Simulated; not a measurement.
# TlS2Cr, PBE with spin-orbit coupling: a self-consistent calculation at fixed positions

Program: an electronic-structure code (development build), plane waves with its own PAW datasets. The cell matches entry 1530653 of the Crystallography Open Database, at 0.984 times its volume per atom.

## Input

Lengths are in Å, energies in eV and positions fractional. Keys for the starting density, mixing and convergence are left out.

```yaml
crystal:
  lattice:
    - [3.5191, 0.0, 0.0]
    - [-1.75955, 3.047633, 0.0]
    - [-1.75955, 1.015874, 7.267639]
  atoms:
    - { symbol: Tl, position: [0.1667, 0.8333, 0.5001] }
    - { symbol: S, position: [0.39, 0.61, 0.17] }
    - { symbol: Cr, position: [0.0, 0.0, 0.0] }
    - { symbol: S, position: [0.61, 0.39, 0.83] }
kpoints:
  mp_grid: { grid: [6, 6, 3], shift: [0.5, 0.5, 0.5] }
magnetization:
  noncollinear: true
  spin_orbit: true
scf:
  occupations: { method: fermi_dirac }
hamiltonian:
  pseudopotentials: { kind: paw_fr }
  xc: pbe
basis:
  ecutwfc: 420
```

## Result

- Free energy: -16663.1614 eV per cell, -4165.7904 eV per atom (its zero depends on the PAW datasets)
- Energy extrapolated to zero smearing: -16663.0675 eV per cell
- Valence electrons: 39
- k-points at the start of the run: 33
- Spin: spinor wavefunctions, with every site's spin moment under 0.01 μB

Electrons near each atom are the smooth valence density's integral over a sphere (radii in Å: Tl 1.40, S 1.32, Cr 1.40). The spheres may overlap, only waves up to 11 Å⁻¹ are summed, and the values aren't ionic charges.

| Atom | Electrons |
|---|---|
| Tl 1 | 11.20 |
| S 2 | 5.40 |
| Cr 3 | 13.57 |
| S 4 | 5.41 |

Long-wave Fourier components of the smooth valence density, as its integral over the cell times exp(-iG·r), in electrons:

| h k l | d, Å | Re | Im |
|---|---|---|---|
| 0 0 1 | 7.268 | 6.50 | 0.01 |
| 0 0 2 | 3.634 | 14.9 | -0.01 |
| 0 1 0 | 3.018 | 8.77 | 6.02 |
| 1 0 0 | 3.018 | 8.77 | -6.02 |
| 1 -1 -1 | 3.018 | 8.77 | 6.02 |
| 0 1 1 | 2.935 | 6.81 | -5.85 |
| 1 0 -1 | 2.935 | 6.81 | 5.85 |
| 1 -1 0 | 2.935 | 6.81 | -5.85 |
| 1 0 1 | 2.660 | 1.74 | 5.21 |
| 0 1 -1 | 2.660 | 1.74 | -5.21 |
| 1 -1 -2 | 2.660 | 1.74 | -5.21 |
| 0 1 2 | 2.498 | 14.2 | 4.79 |
| 1 0 -2 | 2.498 | 14.2 | -4.79 |
| 1 -1 1 | 2.498 | 14.2 | 4.79 |

A later search on this cell and these settings reached a state 237 meV per atom lower, so the state above isn't the ground state.
